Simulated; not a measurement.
# F6MgPd, PBE with spin-orbit coupling: a self-consistent calculation at fixed positions

Program: an electronic-structure code (development build), plane waves with its own PAW datasets. The cell is strained, with displaced atoms. It was generated, and needn't be a real material.

## Input

Lengths are in Å, energies in eV and positions fractional. Keys for the starting density, mixing and convergence are left out.

```yaml
crystal:
  lattice:
    - [2.431598, 4.211747, 0.000276]
    - [-2.431549, 4.211719, -0.000304]
    - [0.000507, -2.807836, 4.388773]
  atoms:
    - { symbol: F, position: [0.235313, 0.600427, 0.756669] }
    - { symbol: F, position: [0.92755, 0.237721, 0.767243] }
    - { symbol: F, position: [0.625779, 0.91096, 0.764824] }
    - { symbol: F, position: [0.764692, 0.381842, 0.24266] }
    - { symbol: F, position: [0.094621, 0.749994, 0.236605] }
    - { symbol: F, position: [0.362578, 0.094779, 0.236059] }
    - { symbol: Mg, position: [0.465307, 0.531734, 0.479863] }
    - { symbol: Pd, position: [0.99671, 0.996829, 0.984417], spin: 1, spin_axis: [0.0001, -0.53892, 0.84236] }
kpoints:
  mp_grid: { grid: [5, 5, 4], shift: [0.5, 0.5, 0.0] }
magnetization:
  noncollinear: true
  spin_orbit: true
scf:
  occupations: { method: cold, width: 0.0362 }
hamiltonian:
  pseudopotentials: { kind: paw_fr }
  xc: pbe
basis:
  ecutwfc: 420
```

## Result

- Free energy: -13747.9735 eV per cell, -1718.4967 eV per atom (its zero depends on the PAW datasets)
- Energy extrapolated to zero smearing: -13747.9735 eV per cell
- Valence electrons: 70
- k-points at the start of the run: 100
- Spin: spinor wavefunctions, with every site's spin moment under 0.01 μB

Electrons near each atom are the smooth valence density's integral over a sphere (radii in Å: F 0.96, Mg 1.40, Pd 1.40). The spheres may overlap, only waves up to 11 Å⁻¹ are summed, and the values aren't ionic charges.

| Atom | Electrons |
|---|---|
| F 1 | 6.76 |
| F 2 | 6.76 |
| F 3 | 6.83 |
| F 4 | 6.75 |
| F 5 | 6.78 |
| F 6 | 6.81 |
| Mg 7 | 9.90 |
| Pd 8 | 19.12 |

Long-wave Fourier components of the smooth valence density, as its integral over the cell times exp(-iG·r), in electrons:

| h k l | d, Å | Re | Im |
|---|---|---|---|
| 0 0 1 | 4.389 | 8.88 | 0.27 |
| 1 0 0 | 4.012 | 9.24 | -2.48 |
| 1 1 -1 | 4.011 | 8.35 | 0.88 |
| 0 1 0 | 4.011 | 7.06 | 1.15 |
| 0 1 -1 | 3.548 | 22.3 | -3.75 |
| 1 1 0 | 3.548 | 21.5 | 0.62 |
| 1 0 -1 | 3.547 | 23.1 | -0.32 |
| 1 0 1 | 2.594 | 14.0 | 3.52 |
| 1 1 -2 | 2.594 | 14.6 | -3.11 |
| 0 1 1 | 2.593 | 15.1 | 0.68 |
| 2 1 -1 | 2.432 | 0.07 | 0.01 |
| 1 2 -1 | 2.432 | 2.46 | -2.80 |
| 1 -1 0 | 2.432 | 2.60 | 3.40 |
| 0 1 -2 | 2.233 | 1.68 | 1.52 |

This state isn't known to be the ground state.
